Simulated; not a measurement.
# AsBa2O6Y, PBE: a self-consistent calculation at fixed positions

Program: an electronic-structure code (development build), plane waves with its own PAW datasets. The cell is a known structure type with other elements put in, then strained and with its atoms displaced. It was generated, and needn't be a real material.

## Input

Lengths are in Å, energies in eV and positions fractional. Keys for the starting density, mixing and convergence are left out.

```yaml
crystal:
  lattice:
    - [0.088765, 4.093427, 4.092845]
    - [4.266071, 0.058331, 4.123278]
    - [4.361575, 4.219364, -0.037172]
  atoms:
    - { symbol: As, position: [0.962011, 0.048473, 0.985278] }
    - { symbol: Ba, position: [0.235278, 0.229482, 0.241679] }
    - { symbol: Ba, position: [0.781237, 0.699346, 0.793159] }
    - { symbol: O, position: [0.766385, 0.255113, 0.246182] }
    - { symbol: O, position: [0.215253, 0.786277, 0.260507] }
    - { symbol: O, position: [0.227158, 0.798869, 0.797838] }
    - { symbol: O, position: [0.753954, 0.222327, 0.769078] }
    - { symbol: O, position: [0.221546, 0.224355, 0.779995] }
    - { symbol: O, position: [0.777756, 0.76284, 0.25421] }
    - { symbol: "Y", position: [0.467105, 0.535596, 0.501201] }
kpoints:
  mp_grid: { grid: [4, 4, 4], shift: [0.5, 0.5, 0.0] }
magnetization:
  spin_polarized: false
scf:
  occupations: { method: fermi_dirac }
  lower_state_search: "off"
hamiltonian:
  pseudopotentials: { kind: paw }
  xc: pbe
basis:
  ecutwfc: 420
```

## Result

- Free energy: -24017.3865 eV per cell, -2401.7387 eV per atom (its zero depends on the PAW datasets)
- Energy extrapolated to zero smearing: -24017.3865 eV per cell
- Valence electrons: 82
- k-points at the start of the run: 32
- Spin: not polarised

Electrons near each atom are the smooth valence density's integral over a sphere (radii in Å: As 1.40, Ba 1.40, O 0.95, Y 1.40). The spheres may overlap, only waves up to 11 Å⁻¹ are summed, and the values aren't ionic charges.

| Atom | Electrons |
|---|---|
| As 1 | 15.38 |
| Ba 2 | 7.41 |
| Ba 3 | 7.41 |
| O 4 | 5.65 |
| O 5 | 5.68 |
| O 6 | 5.68 |
| O 7 | 5.75 |
| O 8 | 5.74 |
| O 9 | 5.65 |
| Y 10 | 9.20 |

Long-wave Fourier components of the smooth valence density, as its integral over the cell times exp(-iG·r), in electrons:

| h k l | d, Å | Re | Im |
|---|---|---|---|
| 0 0 1 | 4.917 | 9.36 | 0.51 |
| 1 1 1 | 4.857 | 5.41 | -0.38 |
| 0 1 0 | 4.772 | 7.90 | -2.33 |
| 1 0 0 | 4.724 | 10.6 | 1.27 |
| 0 1 1 | 4.266 | 18.6 | -4.28 |
| 1 1 0 | 4.126 | 18.7 | -4.00 |
| 1 0 1 | 4.124 | 18.0 | 4.45 |
| 1 1 2 | 3.032 | 13.5 | 3.82 |
| 1 0 -1 | 2.968 | 13.0 | 2.27 |
| 1 2 1 | 2.964 | 13.3 | 1.49 |
| 0 1 -1 | 2.941 | 11.5 | -4.94 |
| 1 -1 0 | 2.902 | 10.9 | 2.41 |
| 2 1 1 | 2.893 | 11.7 | 1.03 |
| 0 1 2 | 2.593 | -0.74 | 1.77 |

This state isn't known to be the ground state.
